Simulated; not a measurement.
# As2O6Ba6B2, PBE: a self-consistent calculation at fixed positions

Program: an electronic-structure code (development build), plane waves with its own PAW datasets. The cell is strained, with displaced atoms. It was generated, and needn't be a real material.

## Input

Lengths are in Å, energies in eV and positions fractional. Keys for the starting density, mixing and convergence are left out.

```yaml
crystal:
  lattice:
    - [5.494422, 0.005276, 0.00055]
    - [-2.742642, 4.846146, -0.048372]
    - [0.001353, -0.136694, 14.564467]
  atoms:
    - { symbol: As, position: [0.97586, 0.986672, 0.9966] }
    - { symbol: As, position: [0.99918, 0.985787, 0.488387] }
    - { symbol: O, position: [0.542039, 0.097868, 0.256605] }
    - { symbol: O, position: [0.495256, 0.532813, 0.757431] }
    - { symbol: O, position: [0.97129, 0.48306, 0.25409] }
    - { symbol: O, position: [0.464693, 0.931478, 0.768495] }
    - { symbol: O, position: [0.504872, 0.469289, 0.255074] }
    - { symbol: O, position: [0.039791, 0.507657, 0.762361] }
    - { symbol: Ba, position: [0.321662, 0.654631, 0.101972] }
    - { symbol: Ba, position: [0.653535, 0.355504, 0.590532] }
    - { symbol: Ba, position: [0.338996, 0.662604, 0.40644] }
    - { symbol: Ba, position: [0.672591, 0.314762, 0.905922] }
    - { symbol: B, position: [0.342248, 0.649464, 0.747549] }
    - { symbol: B, position: [0.684554, 0.331901, 0.254011] }
    - { symbol: Ba, position: [0.975858, 0.949552, 0.243624] }
    - { symbol: Ba, position: [0.041107, 0.998983, 0.7379] }
kpoints:
  mp_grid: { grid: [4, 4, 2], shift: [0.5, 0.0, 0.0] }
magnetization:
  spin_polarized: false
scf:
  occupations: { method: fermi_dirac }
  lower_state_search: "off"
hamiltonian:
  pseudopotentials: { kind: paw }
  xc: pbe
basis:
  ecutwfc: 420
```

## Result

- Free energy: -49144.3015 eV per cell, -3071.5188 eV per atom (its zero depends on the PAW datasets)
- Energy extrapolated to zero smearing: -49144.2992 eV per cell
- Valence electrons: 132
- k-points at the start of the run: 16
- Spin: not polarised

Electrons near each atom are the smooth valence density's integral over a sphere (radii in Å: As 1.40, O 0.95, Ba 1.40, B 1.15). The spheres may overlap, only waves up to 11 Å⁻¹ are summed, and the values aren't ionic charges.

| Atom | Electrons |
|---|---|
| As 1 | 13.97 |
| As 2 | 13.99 |
| O 3 | 6.09 |
| O 4 | 5.90 |
| O 5 | 5.85 |
| O 6 | 5.82 |
| O 7 | 5.73 |
| O 8 | 5.75 |
| Ba 9 | 7.34 |
| Ba 10 | 7.32 |
| Ba 11 | 7.34 |
| Ba 12 | 7.35 |
| B 13 | 5.32 |
| B 14 | 6.16 |
| Ba 15 | 7.41 |
| Ba 16 | 7.40 |

Long-wave Fourier components of the smooth valence density, as the integral over the cell of the density times exp(-iG·r), in electrons:

| h k l | d, Å | Re | Im |
|---|---|---|---|
| 0 0 1 | 14.562 | 0.11 | -1.37 |
| 0 0 2 | 7.281 | -16.0 | 4.75 |
| 0 0 3 | 4.854 | -2.46 | -1.10 |
| 0 1 0 | 4.848 | 10.5 | 2.79 |
| 1 0 0 | 4.784 | 12.6 | 1.14 |
| 1 -1 0 | 4.776 | 13.7 | -2.38 |
| 0 1 -1 | 4.627 | -0.78 | -0.83 |
| 0 1 1 | 4.574 | 2.49 | 0.08 |
| 1 0 -1 | 4.558 | 1.16 | 3.04 |
| 1 -1 1 | 4.552 | -0.62 | 2.73 |
| 1 0 1 | 4.533 | 0.01 | 0.61 |
| 1 -1 -1 | 4.526 | -4.33 | 3.34 |
| 0 1 -2 | 4.072 | 22.8 | -0.78 |
| 1 0 -2 | 4.016 | 22.5 | 3.20 |

This state isn't known to be the ground state.
